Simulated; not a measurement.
# Bi2O4ClEu, PBE +U: a self-consistent calculation at fixed positions

Program: an electronic-structure code (development build), plane waves with its own PAW datasets. The cell matches entry 1526491 of the Crystallography Open Database, at 1.040 times its volume per atom.

## Input

Lengths are in Å, energies in eV and positions fractional. Keys for the starting density, mixing and convergence are left out.

```yaml
crystal:
  lattice:
    - [3.932173, 0.0, 0.0]
    - [0.0, 3.932173, 0.0]
    - [0.0, 0.0, 9.051254]
  atoms:
    - { symbol: Bi, position: [0.5, 0.5, 0.7172] }
    - { symbol: Bi, position: [0.5, 0.5, 0.2828] }
    - { symbol: O, position: [0.5, 0.0, 0.842] }
    - { symbol: O, position: [0.0, 0.5, 0.842] }
    - { symbol: O, position: [0.5, 0.0, 0.158] }
    - { symbol: O, position: [0.0, 0.5, 0.158] }
    - { symbol: Cl, position: [0.0, 0.0, 0.5] }
    - { symbol: Eu, position: [0.0, 0.0, 0.0] }
kpoints:
  mp_grid: { grid: [5, 5, 2], shift: [0.5, 0.5, 0.0] }
magnetization:
  spin_polarized: true
scf:
  occupations: { method: fermi_dirac, width: 0.0296 }
hamiltonian:
  pseudopotentials: { kind: paw }
  xc: pbe
  hubbard:
    projectors: all-electron-ortho-atomic
    sites: [{ species: Eu, l: f, u_eff: 3.7 }, { species: O, l: p, u_eff: 0.0 }]
    v: [{ species: [Eu, O], l: [f, p], v: 0.62, r_cut: 2.917 }]
basis:
  ecutwfc: 420
```

## Result

- Free energy: -36913.1004 eV per cell, -4614.1376 eV per atom (its zero depends on the PAW datasets)
- Energy extrapolated to zero smearing: -36913.1004 eV per cell
- Valence electrons: 78
- k-points at the start of the run: 26 (the crystal's symmetry wasn't imposed)
- Spin: collinear
- Total spin moment of the cell: about 6.0 μB

Electrons near each atom are the smooth valence density's integral over a sphere (radii in Å: Bi 1.40, O 0.95, Cl 1.28, Eu 1.40). The spheres may overlap, only waves up to 11 Å⁻¹ are summed, and the values aren't ionic charges. The spin moments are the program's own, from other spheres that don't overlap.

| Atom | Electrons | Spin moment, μB |
|---|---|---|
| Bi 1 | 12.67 | 0.00 |
| Bi 2 | 12.67 | 0.00 |
| O 3 | 5.67 | -0.04 |
| O 4 | 5.67 | -0.04 |
| O 5 | 5.67 | -0.04 |
| O 6 | 5.67 | -0.04 |
| Cl 7 | 6.18 | 0.00 |
| Eu 8 | 14.69 | 5.98 |

Long-wave Fourier components of the smooth valence density, as its integral over the cell times exp(-iG·r), in electrons:

| h k l | d, Å | Re | Im |
|---|---|---|---|
| 0 0 1 | 9.051 | 16.3 | 0.00 |
| 0 0 2 | 4.526 | -10.5 | 0.00 |
| 0 1 0 | 3.932 | -3.12 | 0.00 |
| 1 0 0 | 3.932 | -3.12 | 0.00 |
| 0 1 1 | 3.607 | 10.6 | 0.00 |
| 0 1 -1 | 3.607 | 10.6 | 0.00 |
| 1 0 1 | 3.607 | 10.6 | 0.00 |
| 1 0 -1 | 3.607 | 10.6 | 0.00 |
| 0 0 3 | 3.017 | -2.69 | 0.00 |
| 0 1 2 | 2.968 | 27.1 | 0.00 |
| 0 1 -2 | 2.968 | 27.1 | 0.00 |
| 1 0 2 | 2.968 | 27.1 | 0.00 |
| 1 0 -2 | 2.968 | 27.1 | 0.00 |
| 1 1 0 | 2.780 | 9.28 | 0.00 |

This state isn't known to be the ground state.
